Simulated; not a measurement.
# Ge2Th2O8, r2SCAN with spin-orbit coupling: a self-consistent calculation at fixed positions

Program: an electronic-structure code (development build), plane waves with its own PAW datasets. The cell is strained, with displaced atoms. It was generated, and needn't be a real material.

## Input

Lengths are in Å, energies in eV and positions fractional. Keys for the starting density, mixing and convergence are left out.

```yaml
crystal:
  lattice:
    - [-3.729127, 3.735983, 3.351644]
    - [3.777637, -3.708595, 3.374998]
    - [3.751248, 3.730716, -3.321362]
  atoms:
    - { symbol: Ge, position: [0.500463, 0.493294, 0.997064] }
    - { symbol: Ge, position: [0.263591, 0.769275, 0.516868] }
    - { symbol: Th, position: [0.999886, 0.007825, 0.997904] }
    - { symbol: Th, position: [0.743711, 0.248829, 0.496792] }
    - { symbol: O, position: [0.505865, 0.319848, 0.184158] }
    - { symbol: O, position: [0.052512, 0.38601, 0.30694] }
    - { symbol: O, position: [0.162118, 0.286827, 0.841862] }
    - { symbol: O, position: [0.087681, 0.762813, 0.677248] }
    - { symbol: O, position: [0.243879, 0.957364, 0.34062] }
    - { symbol: O, position: [0.706134, 0.49968, 0.816349] }
    - { symbol: O, position: [0.605174, 0.921323, 0.688327] }
    - { symbol: O, position: [0.688272, 0.864047, 0.198637] }
kpoints:
  mp_grid: { grid: [4, 4, 4], shift: [0.5, 0.5, 0.0] }
magnetization:
  noncollinear: true
  spin_orbit: true
scf:
  occupations: { method: cold, width: 0.045 }
hamiltonian:
  pseudopotentials: { kind: paw_fr }
  xc: r2scan
basis:
  ecutwfc: 500
```

## Result

- Free energy: -39588.9207 eV per cell, -3299.0767 eV per atom (its zero depends on the PAW datasets)
- Energy extrapolated to zero smearing: -39588.9207 eV per cell
- Valence electrons: 100
- k-points at the start of the run: 32
- Spin: spinor wavefunctions, with every site's spin moment under 0.01 μB

Electrons near each atom are the smooth valence density's integral over a sphere (radii in Å: Ge 1.40, Th 1.40, O 0.95). The spheres may overlap, only waves up to 11 Å⁻¹ are summed, and the values aren't ionic charges.

| Atom | Electrons |
|---|---|
| Ge 1 | 14.21 |
| Ge 2 | 14.60 |
| Th 3 | 8.41 |
| Th 4 | 8.35 |
| O 5 | 5.76 |
| O 6 | 5.68 |
| O 7 | 5.85 |
| O 8 | 5.82 |
| O 9 | 5.73 |
| O 10 | 5.70 |
| O 11 | 5.79 |
| O 12 | 5.68 |

Long-wave Fourier components of the smooth valence density, as its integral over the cell times exp(-iG·r), in electrons:

| h k l | d, Å | Re | Im |
|---|---|---|---|
| 0 0 1 | 5.317 | -0.18 | 0.94 |
| 1 -1 0 | 5.286 | 1.30 | -2.95 |
| 0 1 0 | 5.052 | -1.70 | 2.97 |
| 1 0 0 | 5.018 | -5.86 | -5.01 |
| 1 0 -1 | 4.981 | -5.83 | 6.09 |
| 0 1 -1 | 4.977 | -4.75 | -8.49 |
| 1 -1 -1 | 3.764 | 37.9 | 2.35 |
| 1 -1 1 | 3.733 | 40.3 | 0.21 |
| 1 1 -1 | 3.363 | -2.30 | 0.60 |
| 0 1 1 | 3.032 | -17.6 | -14.0 |
| 1 0 1 | 3.017 | -9.33 | 12.0 |
| 1 -2 0 | 3.012 | -11.5 | 15.8 |
| 1 0 -2 | 2.993 | -11.3 | -15.7 |
| 2 -1 0 | 2.990 | -13.0 | 10.6 |

This state isn't known to be the ground state.
